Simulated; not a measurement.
# S4Tl3Ta, PBE: a self-consistent calculation at fixed positions

Program: an electronic-structure code (development build), plane waves with its own PAW datasets. The cell is strained, with displaced atoms. It was generated, and needn't be a real material.

## Input

Lengths are in Å, energies in eV and positions fractional. Keys for the starting density, mixing and convergence are left out.

```yaml
crystal:
  lattice:
    - [-3.787541, 3.887239, 3.807996]
    - [3.793181, -3.765844, 3.692242]
    - [3.707845, 3.686149, -3.686602]
  atoms:
    - { symbol: S, position: [0.371988, 0.364309, 0.370793] }
    - { symbol: S, position: [0.640611, 0.02609, 0.991775] }
    - { symbol: S, position: [0.007287, 0.007955, 0.641082] }
    - { symbol: S, position: [0.007688, 0.632543, 0.9984] }
    - { symbol: Tl, position: [0.001106, 0.514188, 0.503716] }
    - { symbol: Tl, position: [0.4686, 0.001001, 0.500728] }
    - { symbol: Tl, position: [0.494676, 0.507919, 0.011055] }
    - { symbol: Ta, position: [0.996542, 0.994318, 0.010819] }
kpoints:
  mp_grid: { grid: [4, 4, 4], shift: [0.5, 0.5, 0.5] }
magnetization:
  spin_polarized: false
scf:
  occupations: { method: methfessel_paxton, width: 0.2089 }
  lower_state_search: "off"
hamiltonian:
  pseudopotentials: { kind: paw }
  xc: pbe
basis:
  ecutwfc: 420
```

## Result

- Free energy: -47877.5861 eV per cell, -5984.6983 eV per atom (its zero depends on the PAW datasets)
- Energy extrapolated to zero smearing: -47877.5861 eV per cell
- Valence electrons: 76
- k-points at the start of the run: 32
- Spin: not polarised

Electrons near each atom are the smooth valence density's integral over a sphere (radii in Å: S 1.32, Tl 1.40, Ta 1.40). The spheres may overlap, only waves up to 11 Å⁻¹ are summed, and the values aren't ionic charges.

| Atom | Electrons |
|---|---|
| S 1 | 5.27 |
| S 2 | 5.28 |
| S 3 | 5.25 |
| S 4 | 5.31 |
| Tl 5 | 11.18 |
| Tl 6 | 11.20 |
| Tl 7 | 11.17 |
| Ta 8 | 11.13 |

Long-wave Fourier components of the smooth valence density, as the integral over the cell of the density times exp(-iG·r), in electrons:

| h k l | d, Å | Re | Im |
|---|---|---|---|
| 1 0 0 | 5.415 | 3.10 | -2.42 |
| 1 -1 0 | 5.385 | 2.46 | -2.62 |
| 0 1 0 | 5.308 | 2.88 | 0.66 |
| 1 0 -1 | 5.297 | 2.99 | 1.69 |
| 0 0 1 | 5.272 | 2.86 | -0.58 |
| 0 1 -1 | 5.243 | 2.67 | -0.63 |
| 1 -1 1 | 3.785 | 23.1 | 1.58 |
| 1 -1 -1 | 3.750 | 23.3 | 4.22 |
| 1 1 -1 | 3.749 | 24.4 | 3.14 |
| 2 -1 0 | 3.136 | -2.49 | -5.45 |
| 2 0 -1 | 3.108 | -1.86 | -8.21 |
| 2 -1 -1 | 3.103 | -1.27 | -9.92 |
| 1 0 1 | 3.093 | -1.49 | 8.57 |
| 1 1 0 | 3.090 | -0.99 | 6.69 |

This state isn't known to be the ground state.
